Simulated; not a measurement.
# Pb2Pd4Y2, r2SCAN: a self-consistent calculation at fixed positions

Program: an electronic-structure code (development build), plane waves with its own PAW datasets. The cell is strained, with displaced atoms. It was generated, and needn't be a real material.

## Input

Lengths are in Å, energies in eV and positions fractional. Keys for the starting density, mixing and convergence are left out.

```yaml
crystal:
  lattice:
    - [-3.37857, -0.010844, 3.377708]
    - [3.389119, -0.001015, 3.388258]
    - [0.009829, 6.788689, -0.011858]
  atoms:
    - { symbol: Pb, position: [0.989677, 0.991398, 0.052252] }
    - { symbol: Pb, position: [0.502375, 0.509656, 0.488943] }
    - { symbol: Pd, position: [0.988094, 0.509726, 0.241056] }
    - { symbol: Pd, position: [0.501502, 0.957699, 0.734659] }
    - { symbol: Pd, position: [0.008702, 0.503864, 0.747771] }
    - { symbol: Pd, position: [0.478273, 0.020446, 0.259468] }
    - { symbol: "Y", position: [0.99182, 0.985634, 0.5036] }
    - { symbol: "Y", position: [0.492495, 0.492085, 0.976998] }
kpoints:
  mp_grid: { grid: [4, 4, 3], shift: [0.5, 0.0, 0.5] }
magnetization:
  spin_polarized: false
scf:
  occupations: { method: fermi_dirac }
  lower_state_search: "off"
hamiltonian:
  pseudopotentials: { kind: paw }
  xc: r2scan
basis:
  ecutwfc: 500
```

## Result

- Free energy: -59509.4866 eV per cell, -7438.6858 eV per atom (its zero depends on the PAW datasets)
- Energy extrapolated to zero smearing: -59509.4288 eV per cell
- Valence electrons: 122
- k-points at the start of the run: 24
- Spin: not polarised

Electrons near each atom are the smooth valence density's integral over a sphere (radii in Å: Pb 1.40, Pd 1.40, Y 1.40). The spheres may overlap, only waves up to 11 Å⁻¹ are summed, and the values aren't ionic charges.

| Atom | Electrons |
|---|---|
| Pb 1 | 12.23 |
| Pb 2 | 12.22 |
| Pd 3 | 17.45 |
| Pd 4 | 17.39 |
| Pd 5 | 17.35 |
| Pd 6 | 17.44 |
| Y 7 | 8.98 |
| Y 8 | 8.92 |

Long-wave Fourier components of the smooth valence density, as the integral over the cell of the density times exp(-iG·r), in electrons:

| h k l | d, Å | Re | Im |
|---|---|---|---|
| 0 0 1 | 6.789 | -2.59 | -3.24 |
| 0 1 0 | 4.792 | -0.62 | 4.88 |
| 1 0 0 | 4.777 | 0.08 | -0.73 |
| 0 1 -1 | 3.916 | 6.88 | 2.42 |
| 1 0 -1 | 3.915 | 7.61 | 3.20 |
| 0 1 1 | 3.914 | -2.46 | -4.91 |
| 1 0 1 | 3.899 | 7.64 | -3.29 |
| 0 0 2 | 3.394 | -24.0 | -5.28 |
| 1 -1 0 | 3.384 | -21.3 | -1.00 |
| 1 1 0 | 3.383 | -22.1 | -0.72 |
| 1 1 -1 | 3.032 | -1.11 | 3.07 |
| 1 -1 -1 | 3.032 | 9.08 | 1.86 |
| 1 -1 1 | 3.025 | -7.39 | -2.41 |
| 1 1 1 | 3.024 | 2.82 | -0.19 |

This state isn't known to be the ground state.
